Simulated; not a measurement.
# Cl2O5Se3N2, r2SCAN: a self-consistent calculation at fixed positions

Program: an electronic-structure code (development build), plane waves with its own PAW datasets. The cell is a known structure type with other elements put in, then strained and with its atoms displaced. It was generated, and needn't be a real material.

## Input

Lengths are in Å, energies in eV and positions fractional. Keys for the starting density, mixing and convergence are left out.

```yaml
crystal:
  lattice:
    - [0.051357, 3.836279, -0.041108]
    - [3.747839, 0.051357, -0.067678]
    - [2.107168, 2.069896, -11.890024]
  atoms:
    - { symbol: Cl, position: [0.230454, 0.335915, 0.40884] }
    - { symbol: Cl, position: [0.692789, 0.69989, 0.583006] }
    - { symbol: O, position: [0.506328, 0.529928, 0.988162] }
    - { symbol: Se, position: [0.961546, 0.972201, 0.014679] }
    - { symbol: Se, position: [0.118689, 0.176627, 0.698186] }
    - { symbol: Se, position: [0.876533, 0.854432, 0.306159] }
    - { symbol: "N", position: [0.411096, 0.423365, 0.16132] }
    - { symbol: "N", position: [0.572049, 0.54968, 0.841227] }
    - { symbol: O, position: [0.114994, 0.582203, 0.820999] }
    - { symbol: O, position: [0.559417, 0.116298, 0.825391] }
    - { symbol: O, position: [0.985216, 0.409491, 0.175179] }
    - { symbol: O, position: [0.419744, 0.941458, 0.163797] }
kpoints:
  mp_grid: { grid: [5, 5, 2], shift: [0.0, 0.5, 0.5] }
magnetization:
  spin_polarized: false
scf:
  occupations: { method: fermi_dirac }
  lower_state_search: "off"
hamiltonian:
  pseudopotentials: { kind: paw }
  xc: r2scan
basis:
  ecutwfc: 500
```

## Result

- Free energy: -22186.5693 eV per cell, -1848.8808 eV per atom (its zero depends on the PAW datasets)
- Energy extrapolated to zero smearing: -22186.4495 eV per cell
- Valence electrons: 102
- k-points at the start of the run: 25
- Spin: not polarised

Electrons near each atom are the smooth valence density's integral over a sphere (radii in Å: Cl 1.28, O 0.95, Se 1.40, N 1.02). The spheres may overlap, only waves up to 11 Å⁻¹ are summed, and the values aren't ionic charges.

| Atom | Electrons |
|---|---|
| Cl 1 | 6.06 |
| Cl 2 | 6.06 |
| O 3 | 5.33 |
| Se 4 | 14.35 |
| Se 5 | 14.36 |
| Se 6 | 14.44 |
| N 7 | 4.40 |
| N 8 | 4.38 |
| O 9 | 5.35 |
| O 10 | 5.40 |
| O 11 | 5.44 |
| O 12 | 5.37 |

Long-wave Fourier components of the smooth valence density, as its integral over the cell times exp(-iG·r), in electrons:

| h k l | d, Å | Re | Im |
|---|---|---|---|
| 0 0 1 | 11.828 | 15.7 | -0.94 |
| 0 0 2 | 5.914 | -13.4 | -1.41 |
| 0 0 3 | 3.943 | 11.4 | -4.22 |
| 1 0 1 | 3.798 | 6.22 | -2.58 |
| 1 0 0 | 3.773 | 16.6 | -0.46 |
| 0 1 1 | 3.719 | 15.2 | -1.99 |
| 0 1 0 | 3.679 | 9.27 | 0.02 |
| 1 0 2 | 3.477 | -11.1 | 3.28 |
| 0 1 2 | 3.430 | -8.42 | 2.57 |
| 1 0 -1 | 3.421 | -9.85 | 4.52 |
| 0 1 -1 | 3.338 | -9.71 | 5.10 |
| 1 0 3 | 3.010 | 10.0 | 0.29 |
| 0 1 3 | 2.988 | 5.83 | 0.35 |
| 0 0 4 | 2.957 | 4.84 | -3.75 |

This state isn't known to be the ground state.
